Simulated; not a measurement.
# Br2Au2Rb2, a composed functional: a self-consistent calculation at fixed positions

Program: an electronic-structure code (development build), plane waves with its own PAW datasets. The cell is a known structure type with other elements put in, then strained and with its atoms displaced. It was generated, and needn't be a real material.

## Input

Lengths are in Å, energies in eV and positions fractional. Keys for the starting density, mixing and convergence are left out.

```yaml
crystal:
  lattice:
    - [5.943513, 0.03219, -0.052808]
    - [0.027538, 4.946986, -0.002516]
    - [-0.064097, -0.00357, 7.099538]
  atoms:
    - { symbol: Br, position: [0.267325, 0.020682, 0.290859] }
    - { symbol: Br, position: [0.733809, 0.999313, 0.680613] }
    - { symbol: Au, position: [0.998195, 0.982663, 0.003662] }
    - { symbol: Au, position: [0.480505, 0.036189, 0.008427] }
    - { symbol: Rb, position: [0.273507, 0.506171, 0.695893] }
    - { symbol: Rb, position: [0.721161, 0.502139, 0.293149] }
kpoints:
  mp_grid: { grid: [3, 4, 3], shift: [0.0, 0.5, 0.0] }
magnetization:
  spin_polarized: false
scf:
  occupations: { method: fermi_dirac }
  lower_state_search: "off"
hamiltonian:
  pseudopotentials: { kind: paw }
  xc: { exchange: { b88: 0.4, slater: 0.6 }, correlation: lyp }
basis:
  ecutwfc: 420
```

## Result

- Free energy: -37650.2332 eV per cell, -6275.0389 eV per atom (its zero depends on the PAW datasets)
- Energy extrapolated to zero smearing: -37650.1696 eV per cell
- Valence electrons: 70
- k-points at the start of the run: 18
- Spin: not polarised

Electrons near each atom are the smooth valence density's integral over a sphere (radii in Å: Br 1.40, Au 1.40, Rb 1.40). The spheres may overlap, only waves up to 11 Å⁻¹ are summed, and the values aren't ionic charges.

| Atom | Electrons |
|---|---|
| Br 1 | 6.19 |
| Br 2 | 6.01 |
| Au 3 | 17.77 |
| Au 4 | 17.84 |
| Rb 5 | 7.42 |
| Rb 6 | 7.43 |

Long-wave Fourier components of the smooth valence density, as its integral over the cell times exp(-iG·r), in electrons:

| h k l | d, Å | Re | Im |
|---|---|---|---|
| 0 0 1 | 7.099 | 26.1 | -1.79 |
| 1 0 0 | 5.942 | -3.34 | -1.77 |
| 0 1 0 | 4.947 | 28.4 | -2.14 |
| 1 0 -1 | 4.597 | -1.39 | -2.82 |
| 1 0 1 | 4.517 | 3.64 | -1.37 |
| 0 1 -1 | 4.060 | 29.6 | -0.47 |
| 0 1 1 | 4.057 | 27.9 | -2.79 |
| 1 1 0 | 3.823 | 0.49 | 3.28 |
| 1 -1 0 | 3.781 | 2.09 | -6.04 |
| 0 0 2 | 3.549 | 12.8 | -3.60 |
| 1 1 -1 | 3.383 | 15.0 | 1.10 |
| 1 -1 -1 | 3.353 | 15.9 | -6.12 |
| 1 1 1 | 3.349 | -15.1 | 2.88 |
| 1 -1 1 | 3.323 | -14.8 | -6.92 |

This state isn't known to be the ground state.
